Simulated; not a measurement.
# Ge, r2SCAN: a self-consistent calculation at fixed positions

Program: an electronic-structure code (development build), plane waves with its own PAW datasets. The cell is a known structure type with other elements put in, then strained and with its atoms displaced. It was generated, and needn't be a real material.

## Input

Lengths are in Å, energies in eV and positions fractional. Keys for the starting density, mixing and convergence are left out.

```yaml
crystal:
  lattice:
    - [-0.0356, 2.186514, 2.23494]
    - [2.204814, -0.036882, 2.236221]
    - [2.157136, 2.140118, 0.010795]
  atoms:
    - { symbol: Ge, position: [0.989841, 0.983874, 0.008556] }
kpoints:
  mp_grid: { grid: [7, 7, 7], shift: [0.5, 0.0, 0.5] }
magnetization:
  spin_polarized: false
scf:
  occupations: { method: fermi_dirac }
  lower_state_search: "off"
hamiltonian:
  pseudopotentials: { kind: paw }
  xc: r2scan
basis:
  ecutwfc: 500
```

## Result

- Free energy: -4302.2696 eV per cell, -4302.2696 eV per atom (its zero depends on the PAW datasets)
- Energy extrapolated to zero smearing: -4302.2611 eV per cell
- Valence electrons: 14
- k-points at the start of the run: 172
- Spin: not polarised

Electrons near each atom are the smooth valence density's integral over a sphere (radii in Å: Ge 1.40). The spheres may overlap, only waves up to 11 Å⁻¹ are summed, and the values aren't ionic charges.

| Atom | Electrons |
|---|---|
| Ge 1 | 12.68 |

Long-wave Fourier components of the smooth valence density, as its integral over the cell times exp(-iG·r), in electrons:

| h k l | d, Å | Re | Im |
|---|---|---|---|
| 0 1 0 | 2.577 | 8.70 | 0.89 |
| 1 0 0 | 2.575 | 8.73 | 0.56 |
| 1 1 1 | 2.519 | 8.56 | 0.96 |
| 0 0 1 | 2.503 | 8.56 | -0.46 |
| 1 1 0 | 2.230 | 7.79 | 1.30 |
| 0 1 1 | 2.198 | 7.81 | 0.37 |
| 1 0 1 | 2.181 | 7.74 | 0.08 |
| 1 -1 0 | 1.578 | 5.95 | -0.22 |
| 1 2 1 | 1.570 | 5.79 | 1.25 |
| 2 1 1 | 1.563 | 5.80 | 1.03 |
| 1 0 -1 | 1.561 | 5.85 | 0.69 |
| 0 1 -1 | 1.556 | 5.80 | 0.91 |
| 1 1 2 | 1.519 | 5.72 | 0.33 |
| 1 2 0 | 1.345 | 4.83 | 1.32 |

This state isn't known to be the ground state.
